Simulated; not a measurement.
# Hg2La2Cs2Se6, PBE: a self-consistent calculation at fixed positions

Program: an electronic-structure code (development build), plane waves with its own PAW datasets. The cell matches entry 4313796 of the Crystallography Open Database, at 1.042 times its volume per atom.

## Input

Lengths are in Å, energies in eV and positions fractional. Keys for the starting density, mixing and convergence are left out.

```yaml
crystal:
  lattice:
    - [4.460421, 0.0, 0.0]
    - [2.23021, -7.971576, 0.0]
    - [0.0, 0.0, -11.561291]
  atoms:
    - { symbol: Hg, position: [0.45581, 0.08838, 0.75] }
    - { symbol: Hg, position: [0.54419, 0.91162, 0.25] }
    - { symbol: La, position: [0.0, 0.0, 0.0] }
    - { symbol: La, position: [0.0, 0.0, 0.5] }
    - { symbol: Cs, position: [0.74254, 0.51492, 0.75] }
    - { symbol: Cs, position: [0.25746, 0.48508, 0.25] }
    - { symbol: Se, position: [0.37349, 0.25302, 0.9474] }
    - { symbol: Se, position: [0.62651, 0.74698, 0.4474] }
    - { symbol: Se, position: [0.62651, 0.74698, 0.0526] }
    - { symbol: Se, position: [0.37349, 0.25302, 0.5526] }
    - { symbol: Se, position: [0.06187, 0.87626, 0.75] }
    - { symbol: Se, position: [0.93813, 0.12374, 0.25] }
kpoints:
  mp_grid: { grid: [4, 3, 2], shift: [0.5, 0.5, 0.0] }
magnetization:
  spin_polarized: false
scf:
  occupations: { method: fermi_dirac }
  lower_state_search: "off"
hamiltonian:
  pseudopotentials: { kind: paw }
  xc: pbe
basis:
  ecutwfc: 420
```

## Result

- Free energy: -84298.8009 eV per cell, -7024.9001 eV per atom (its zero depends on the PAW datasets)
- Energy extrapolated to zero smearing: -84298.8009 eV per cell
- Valence electrons: 176
- k-points at the start of the run: 12
- Spin: not polarised

Electrons near each atom are the smooth valence density's integral over a sphere (radii in Å: Hg 1.40, La 1.40, Cs 1.40, Se 1.40). The spheres may overlap, only waves up to 11 Å⁻¹ are summed, and the values aren't ionic charges.

| Atom | Electrons |
|---|---|
| Hg 1 | 18.59 |
| Hg 2 | 18.59 |
| La 3 | 8.15 |
| La 4 | 8.15 |
| Cs 5 | 6.68 |
| Cs 6 | 6.68 |
| Se 7 | 15.02 |
| Se 8 | 15.02 |
| Se 9 | 15.02 |
| Se 10 | 15.02 |
| Se 11 | 15.04 |
| Se 12 | 15.04 |

Long-wave Fourier components of the smooth valence density, as its integral over the cell times exp(-iG·r), in electrons:

| h k l | d, Å | Re | Im |
|---|---|---|---|
| 0 1 0 | 7.972 | 55.4 | 0.00 |
| 0 1 1 | 6.563 | 16.1 | 0.00 |
| 0 1 -1 | 6.563 | -16.1 | 0.00 |
| 0 0 2 | 5.781 | -14.8 | 0.00 |
| 0 1 2 | 4.680 | -23.0 | 0.00 |
| 0 1 -2 | 4.680 | -23.0 | 0.00 |
| 1 0 0 | 4.295 | -30.4 | 0.00 |
| 1 1 0 | 4.295 | -30.4 | 0.00 |
| 1 0 1 | 4.027 | 20.5 | 0.00 |
| 1 0 -1 | 4.027 | -20.5 | 0.00 |
| 1 1 1 | 4.027 | -20.5 | 0.00 |
| 1 1 -1 | 4.027 | 20.5 | 0.00 |
| 0 2 0 | 3.986 | -16.3 | 0.00 |
| 0 2 1 | 3.768 | 2.24 | 0.00 |

This state isn't known to be the ground state.
